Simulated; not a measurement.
# O2NaTl, PBEsol: a self-consistent calculation at fixed positions

Program: an electronic-structure code (development build), plane waves with its own PAW datasets. The cell matches entry 1538285 of the Crystallography Open Database, at 0.995 times its volume per atom.

## Input

Lengths are in Å, energies in eV and positions fractional. Keys for the starting density, mixing and convergence are left out.

```yaml
crystal:
  lattice:
    - [1.671924, 2.895852, 0.0]
    - [-1.671924, 2.895852, 0.0]
    - [0.0, -1.930568, 5.4899]
  atoms:
    - { symbol: O, position: [0.25, 0.25, 0.75] }
    - { symbol: O, position: [0.75, 0.75, 0.25] }
    - { symbol: Na, position: [0.5, 0.5, 0.5] }
    - { symbol: Tl, position: [0.0, 0.0, 0.0] }
kpoints:
  mp_grid: { grid: [6, 6, 4], shift: [0.5, 0.5, 0.5] }
magnetization:
  spin_polarized: false
scf:
  occupations: { method: fermi_dirac }
  lower_state_search: "off"
hamiltonian:
  pseudopotentials: { kind: paw }
  xc: pbesol
basis:
  ecutwfc: 420
```

## Result

- Free energy: -13892.4263 eV per cell, -3473.1066 eV per atom (its zero depends on the PAW datasets)
- Energy extrapolated to zero smearing: -13892.4260 eV per cell
- Valence electrons: 34
- k-points at the start of the run: 42
- Spin: not polarised

Electrons near each atom are the smooth valence density's integral over a sphere (radii in Å: O 0.95, Na 1.40, Tl 1.40). The spheres may overlap, only waves up to 11 Å⁻¹ are summed, and the values aren't ionic charges.

| Atom | Electrons |
|---|---|
| O 1 | 5.52 |
| O 2 | 5.52 |
| Na 3 | 8.50 |
| Tl 4 | 11.24 |

Long-wave Fourier components of the smooth valence density, as its integral over the cell times exp(-iG·r), in electrons:

| h k l | d, Å | Re | Im |
|---|---|---|---|
| 0 0 1 | 5.490 | 2.38 | 0.00 |
| 0 0 2 | 2.745 | 4.29 | 0.00 |
| 1 1 0 | 2.732 | 4.25 | 0.00 |
| 0 1 -1 | 2.732 | 4.25 | 0.00 |
| 1 0 -1 | 2.732 | 4.25 | 0.00 |
| 0 1 1 | 2.369 | 18.4 | 0.00 |
| 1 0 1 | 2.369 | 18.4 | 0.00 |
| 1 1 -2 | 2.369 | 18.4 | 0.00 |
| 0 1 -2 | 2.175 | -1.14 | 0.00 |
| 1 0 -2 | 2.175 | -1.14 | 0.00 |
| 1 1 1 | 2.175 | -1.14 | 0.00 |
| 0 0 3 | 1.830 | -1.68 | 0.00 |
| 1 1 -3 | 1.826 | -1.68 | 0.00 |
| 0 1 2 | 1.826 | -1.68 | 0.00 |

This state isn't known to be the ground state.
